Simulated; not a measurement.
# Na2O4, r2SCAN: a self-consistent calculation at fixed positions

Program: an electronic-structure code (development build), plane waves with its own PAW datasets. The cell is strained, with displaced atoms. It was generated, and needn't be a real material.

## Input

Lengths are in Å, energies in eV and positions fractional. Keys for the starting density, mixing and convergence are left out.

```yaml
crystal:
  lattice:
    - [4.277635, 0.012863, 0.001748]
    - [0.016728, 5.535532, -0.04195]
    - [0.001412, -0.026048, 3.395128]
  atoms:
    - { symbol: Na, position: [0.005903, 0.012087, 0.967448] }
    - { symbol: Na, position: [0.50388, 0.493011, 0.467878] }
    - { symbol: O, position: [0.107341, 0.421675, 0.021419] }
    - { symbol: O, position: [0.891665, 0.564577, 0.02106] }
    - { symbol: O, position: [0.614904, 0.076749, 0.500906] }
    - { symbol: O, position: [0.406905, 0.921748, 0.536108] }
kpoints:
  mp_grid: { grid: [4, 3, 5], shift: [0.0, 0.0, 0.5] }
magnetization:
  spin_polarized: false
scf:
  occupations: { method: gaussian, width: 0.0186 }
  lower_state_search: "off"
hamiltonian:
  pseudopotentials: { kind: paw }
  xc: r2scan
basis:
  ecutwfc: 500
```

## Result

- Free energy: -5244.8354 eV per cell, -874.1392 eV per atom (its zero depends on the PAW datasets)
- Energy extrapolated to zero smearing: -5244.8336 eV per cell
- Valence electrons: 42
- k-points at the start of the run: 31
- Spin: not polarised

Electrons near each atom are the smooth valence density's integral over a sphere (radii in Å: Na 1.40, O 0.95). The spheres may overlap, only waves up to 11 Å⁻¹ are summed, and the values aren't ionic charges.

| Atom | Electrons |
|---|---|
| Na 1 | 8.38 |
| Na 2 | 8.39 |
| O 3 | 6.09 |
| O 4 | 6.08 |
| O 5 | 5.99 |
| O 6 | 5.99 |

Long-wave Fourier components of the smooth valence density, as the integral over the cell of the density times exp(-iG·r), in electrons:

| h k l | d, Å | Re | Im |
|---|---|---|---|
| 0 1 0 | 5.535 | -0.17 | -1.33 |
| 1 0 0 | 4.278 | -0.18 | 0.49 |
| 0 0 1 | 3.395 | 0.03 | -0.15 |
| 1 1 0 | 3.395 | 1.19 | -0.84 |
| 1 -1 0 | 3.375 | 1.02 | 0.62 |
| 0 1 -1 | 2.914 | -1.68 | -5.07 |
| 0 1 1 | 2.874 | -2.50 | 4.01 |
| 0 2 0 | 2.768 | 22.3 | 0.07 |
| 1 0 1 | 2.660 | 25.3 | 0.12 |
| 1 0 -1 | 2.658 | 24.1 | -1.83 |
| 1 1 -1 | 2.411 | -5.04 | -1.95 |
| 1 -1 1 | 2.405 | 4.02 | -0.18 |
| 1 1 1 | 2.390 | -3.26 | -0.82 |
| 1 -1 -1 | 2.381 | 4.03 | 0.64 |

This state isn't known to be the ground state.
